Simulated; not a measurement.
# Pd3Gd3Mg3N, PBE: a self-consistent calculation at fixed positions

Program: an electronic-structure code (development build), plane waves with its own PAW datasets. The cell is a crystal's, with a point defect. It was generated, and needn't be a real material.

## Input

Lengths are in Å, energies in eV and positions fractional. Keys for the starting density, mixing and convergence are left out.

```yaml
crystal:
  lattice:
    - [7.747111, 0.050223, -0.002545]
    - [-3.830061, 6.734213, -0.022226]
    - [-0.001371, -0.014618, 4.143512]
  atoms:
    - { symbol: Pd, position: [0.333611, 0.659514, 0.518932] }
    - { symbol: Pd, position: [0.667902, 0.351819, 0.495462] }
    - { symbol: Gd, position: [0.431581, 0.023872, 0.950478] }
    - { symbol: Gd, position: [0.585478, 0.582191, 0.000849] }
    - { symbol: Gd, position: [0.979476, 0.409172, 0.027476] }
    - { symbol: Pd, position: [0.017531, 0.995297, 0.962744] }
    - { symbol: Mg, position: [0.740035, 0.967552, 0.469891] }
    - { symbol: Mg, position: [0.259083, 0.234531, 0.525394] }
    - { symbol: Mg, position: [0.043674, 0.744358, 0.527936] }
    - { symbol: "N", position: [0.012634, 0.740456, 0.991555] }
kpoints:
  mp_grid: { grid: [3, 3, 4], shift: [0.5, 0.5, 0.5] }
magnetization:
  spin_polarized: false
scf:
  occupations: { method: fermi_dirac }
  lower_state_search: "off"
hamiltonian:
  pseudopotentials: { kind: paw }
  xc: pbe
basis:
  ecutwfc: 420
```

## Result

- Free energy: -55054.7803 eV per cell, -5505.4780 eV per atom (its zero depends on the PAW datasets)
- Energy extrapolated to zero smearing: -55053.4422 eV per cell
- Valence electrons: 143
- k-points at the start of the run: 18
- Spin: not polarised

Electrons near each atom are the smooth valence density's integral over a sphere (radii in Å: Pd 1.40, Gd 1.40, Mg 1.40, N 1.02). The spheres may overlap, only waves up to 11 Å⁻¹ are summed, and the values aren't ionic charges.

| Atom | Electrons |
|---|---|
| Pd 1 | 17.25 |
| Pd 2 | 17.29 |
| Gd 3 | 15.82 |
| Gd 4 | 15.81 |
| Gd 5 | 15.82 |
| Pd 6 | 17.47 |
| Mg 7 | 8.92 |
| Mg 8 | 9.00 |
| Mg 9 | 9.42 |
| N 10 | 4.82 |

Long-wave Fourier components of the smooth valence density, as its integral over the cell times exp(-iG·r), in electrons:

| h k l | d, Å | Re | Im |
|---|---|---|---|
| 1 0 0 | 6.759 | 0.06 | -1.07 |
| 0 1 0 | 6.759 | -4.48 | 4.59 |
| 1 -1 0 | 6.684 | -2.77 | -10.6 |
| 0 0 1 | 4.143 | 4.32 | 7.75 |
| 1 1 0 | 3.917 | 17.7 | -5.93 |
| 2 -1 0 | 3.873 | 10.0 | 0.97 |
| 1 -2 0 | 3.873 | 20.2 | -6.92 |
| 0 1 -1 | 3.543 | 12.8 | -6.40 |
| 1 0 -1 | 3.539 | 7.47 | 4.45 |
| 1 -1 1 | 3.526 | 13.6 | -3.95 |
| 1 0 1 | 3.526 | 21.1 | 1.79 |
| 0 1 1 | 3.522 | 8.19 | 6.56 |
| 1 -1 -1 | 3.517 | 4.28 | -7.46 |
| 2 0 0 | 3.380 | 19.1 | -5.71 |

This state isn't known to be the ground state.
